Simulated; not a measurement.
# Hg3SbSe4, r2SCAN: a self-consistent calculation at fixed positions

Program: an electronic-structure code (development build), plane waves with its own PAW datasets. The cell is a known structure type with other elements put in, at an estimated volume. It was generated, and needn't be a real material.

## Input

Lengths are in Å, energies in eV and positions fractional. Keys for the starting density, mixing and convergence are left out.

```yaml
crystal:
  lattice:
    - [0.0, 6.03721, 0.0]
    - [6.03721, 0.0, 0.0]
    - [3.018605, 3.018605, -6.014921]
  atoms:
    - { symbol: Hg, position: [0.5, 0.5, 0.0] }
    - { symbol: Sb, position: [0.0, 0.0, 0.0] }
    - { symbol: Se, position: [0.61081, 0.61081, 0.26258] }
    - { symbol: Se, position: [0.38919, 0.87339, 0.73742] }
    - { symbol: Se, position: [0.12661, 0.12661, 0.26258] }
    - { symbol: Se, position: [0.87339, 0.38919, 0.73742] }
    - { symbol: Hg, position: [0.75, 0.25, 0.5] }
    - { symbol: Hg, position: [0.25, 0.75, 0.5] }
kpoints:
  mp_grid: { grid: [4, 4, 3], shift: [0.0, 0.0, 0.5] }
magnetization:
  spin_polarized: false
scf:
  occupations: { method: methfessel_paxton, width: 0.0797 }
  lower_state_search: "off"
hamiltonian:
  pseudopotentials: { kind: paw }
  xc: r2scan
basis:
  ecutwfc: 500
```

## Result

- Free energy: -69894.5820 eV per cell, -8736.8228 eV per atom (its zero depends on the PAW datasets)
- Energy extrapolated to zero smearing: -69894.5810 eV per cell
- Valence electrons: 139
- k-points at the start of the run: 17
- Spin: not polarised

Electrons near each atom are the smooth valence density's integral over a sphere (radii in Å: Hg 1.40, Sb 1.40, Se 1.40). The spheres may overlap, only waves up to 11 Å⁻¹ are summed, and the values aren't ionic charges.

| Atom | Electrons |
|---|---|
| Hg 1 | 18.71 |
| Sb 2 | 13.00 |
| Se 3 | 15.16 |
| Se 4 | 15.16 |
| Se 5 | 15.16 |
| Se 6 | 15.16 |
| Hg 7 | 18.75 |
| Hg 8 | 18.75 |

Long-wave Fourier components of the smooth valence density, as its integral over the cell times exp(-iG·r), in electrons:

| h k l | d, Å | Re | Im |
|---|---|---|---|
| 0 0 1 | 6.015 | -9.36 | 0.00 |
| 0 1 0 | 5.396 | -6.64 | 0.00 |
| 0 1 1 | 5.396 | -6.64 | 0.00 |
| 1 0 0 | 5.396 | -6.64 | 0.00 |
| 1 0 1 | 5.396 | -6.64 | 0.00 |
| 1 1 1 | 4.269 | -4.32 | 0.00 |
| 1 -1 0 | 4.269 | -4.32 | 0.00 |
| 1 1 0 | 3.481 | 51.6 | -47.3 |
| 1 1 2 | 3.481 | 51.6 | 47.3 |
| 1 -1 1 | 3.481 | 51.6 | -47.3 |
| 1 -1 -1 | 3.481 | 51.6 | 47.3 |
| 0 1 2 | 3.340 | -2.19 | 0.00 |
| 0 1 -1 | 3.340 | -2.19 | -0.01 |
| 1 0 2 | 3.340 | -2.19 | 0.00 |

This state isn't known to be the ground state.
